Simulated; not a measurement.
# AgCs3F6, LDA: a self-consistent calculation at fixed positions

Program: an electronic-structure code (development build), plane waves with its own PAW datasets. The cell is a known structure type with other elements put in, then strained and with its atoms displaced. It was generated, and needn't be a real material.

## Input

Lengths are in Å, energies in eV and positions fractional. Keys for the starting density, mixing and convergence are left out.

```yaml
crystal:
  lattice:
    - [-0.025373, 6.788926, 0.010622]
    - [6.948122, -0.025373, 0.044325]
    - [3.429916, 3.374237, -4.884715]
  atoms:
    - { symbol: Ag, position: [0.000262, 0.998756, 0.997733] }
    - { symbol: Cs, position: [0.502567, 0.499007, 0.00255] }
    - { symbol: F, position: [0.00323, 0.289607, 0.992724] }
    - { symbol: F, position: [0.294973, 0.005959, 0.993959] }
    - { symbol: F, position: [0.006196, 0.709622, 0.001401] }
    - { symbol: F, position: [0.705111, 0.000856, 0.00784] }
    - { symbol: F, position: [0.20507, 0.204997, 0.586064] }
    - { symbol: F, position: [0.789491, 0.787014, 0.423944] }
    - { symbol: Cs, position: [0.746877, 0.248637, 0.499769] }
    - { symbol: Cs, position: [0.249334, 0.750562, 0.495226] }
kpoints:
  mp_grid: { grid: [3, 3, 4], shift: [0.0, 0.5, 0.5] }
magnetization:
  spin_polarized: false
scf:
  occupations: { method: fermi_dirac }
  lower_state_search: "off"
hamiltonian:
  pseudopotentials: { kind: paw }
  xc: lda
basis:
  ecutwfc: 420
```

## Result

- Free energy: -28738.7537 eV per cell, -2873.8754 eV per atom (its zero depends on the PAW datasets)
- Energy extrapolated to zero smearing: -28738.6463 eV per cell
- Valence electrons: 88
- k-points at the start of the run: 18
- Spin: not polarised

Electrons near each atom are the smooth valence density's integral over a sphere (radii in Å: Ag 1.40, Cs 1.40, F 0.96). The spheres may overlap, only waves up to 11 Å⁻¹ are summed, and the values aren't ionic charges.

| Atom | Electrons |
|---|---|
| Ag 1 | 18.56 |
| Cs 2 | 6.66 |
| F 3 | 6.65 |
| F 4 | 6.65 |
| F 5 | 6.65 |
| F 6 | 6.66 |
| F 7 | 6.65 |
| F 8 | 6.63 |
| Cs 9 | 6.68 |
| Cs 10 | 6.68 |

Long-wave Fourier components of the smooth valence density, as its integral over the cell times exp(-iG·r), in electrons:

| h k l | d, Å | Re | Im |
|---|---|---|---|
| 0 1 0 | 5.707 | 23.7 | -0.11 |
| 0 1 1 | 5.638 | 23.9 | -0.04 |
| 1 0 0 | 5.593 | 23.2 | -0.26 |
| 1 0 1 | 5.577 | 23.5 | 0.22 |
| 0 0 1 | 4.912 | 24.6 | 0.47 |
| 1 -1 0 | 4.874 | 16.2 | -0.45 |
| 1 1 1 | 4.838 | 17.0 | 0.08 |
| 0 2 1 | 3.474 | 38.4 | -0.03 |
| 1 -1 1 | 3.471 | 8.85 | 0.52 |
| 1 1 0 | 3.466 | 8.61 | -0.12 |
| 1 -1 -1 | 3.448 | 8.44 | -0.59 |
| 1 1 2 | 3.428 | 9.84 | 0.92 |
| 2 0 1 | 3.394 | 38.0 | -0.12 |
| 0 1 -1 | 2.977 | 9.54 | -0.70 |

This state isn't known to be the ground state.
